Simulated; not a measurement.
# TmPb3, PBE: a self-consistent calculation at fixed positions

Program: an electronic-structure code (development build), plane waves with its own PAW datasets. The cell matches entry 1522333 of the Crystallography Open Database, at 1.033 times its volume per atom.

## Input

Lengths are in Å, energies in eV and positions fractional. Keys for the starting density, mixing and convergence are left out.

```yaml
crystal:
  lattice:
    - [4.846451, 0.0, 0.0]
    - [0.0, 4.846451, 0.0]
    - [0.0, 0.0, 4.846451]
  atoms:
    - { symbol: Tm, position: [0.0, 0.0, 0.0] }
    - { symbol: Pb, position: [0.0, 0.5, 0.5] }
    - { symbol: Pb, position: [0.5, 0.0, 0.5] }
    - { symbol: Pb, position: [0.5, 0.5, 0.0] }
kpoints:
  mp_grid: { grid: [4, 4, 4], shift: [0.5, 0.5, 0.5] }
magnetization:
  spin_polarized: false
scf:
  occupations: { method: fermi_dirac }
  lower_state_search: "off"
hamiltonian:
  pseudopotentials: { kind: paw }
  xc: pbe
basis:
  ecutwfc: 420
```

## Result

- Free energy: -48632.0940 eV per cell, -12158.0235 eV per atom (its zero depends on the PAW datasets)
- Energy extrapolated to zero smearing: -48631.9258 eV per cell
- Valence electrons: 65
- k-points at the start of the run: 4
- Spin: not polarised

Electrons near each atom are the smooth valence density's integral over a sphere (radii in Å: Tm 1.40, Pb 1.40). The spheres may overlap, only waves up to 11 Å⁻¹ are summed, and the values aren't ionic charges.

| Atom | Electrons |
|---|---|
| Tm 1 | 20.82 |
| Pb 2 | 12.03 |
| Pb 3 | 12.03 |
| Pb 4 | 12.03 |

Long-wave Fourier components of the smooth valence density, as its integral over the cell times exp(-iG·r), in electrons:

| h k l | d, Å | Re | Im |
|---|---|---|---|
| 0 0 1 | 4.846 | 8.64 | 0.00 |
| 0 1 0 | 4.846 | 8.64 | 0.00 |
| 1 0 0 | 4.846 | 8.64 | 0.00 |
| 0 1 1 | 3.427 | 8.38 | 0.00 |
| 0 1 -1 | 3.427 | 8.38 | 0.00 |
| 1 0 1 | 3.427 | 8.38 | 0.00 |
| 1 0 -1 | 3.427 | 8.38 | 0.00 |
| 1 1 0 | 3.427 | 8.38 | 0.00 |
| 1 -1 0 | 3.427 | 8.38 | 0.00 |
| 1 1 1 | 2.798 | 35.9 | 0.00 |
| 1 1 -1 | 2.798 | 35.9 | 0.00 |
| 1 -1 1 | 2.798 | 35.9 | 0.00 |
| 1 -1 -1 | 2.798 | 35.9 | 0.00 |
| 0 0 2 | 2.423 | 31.0 | 0.00 |

This state isn't known to be the ground state.
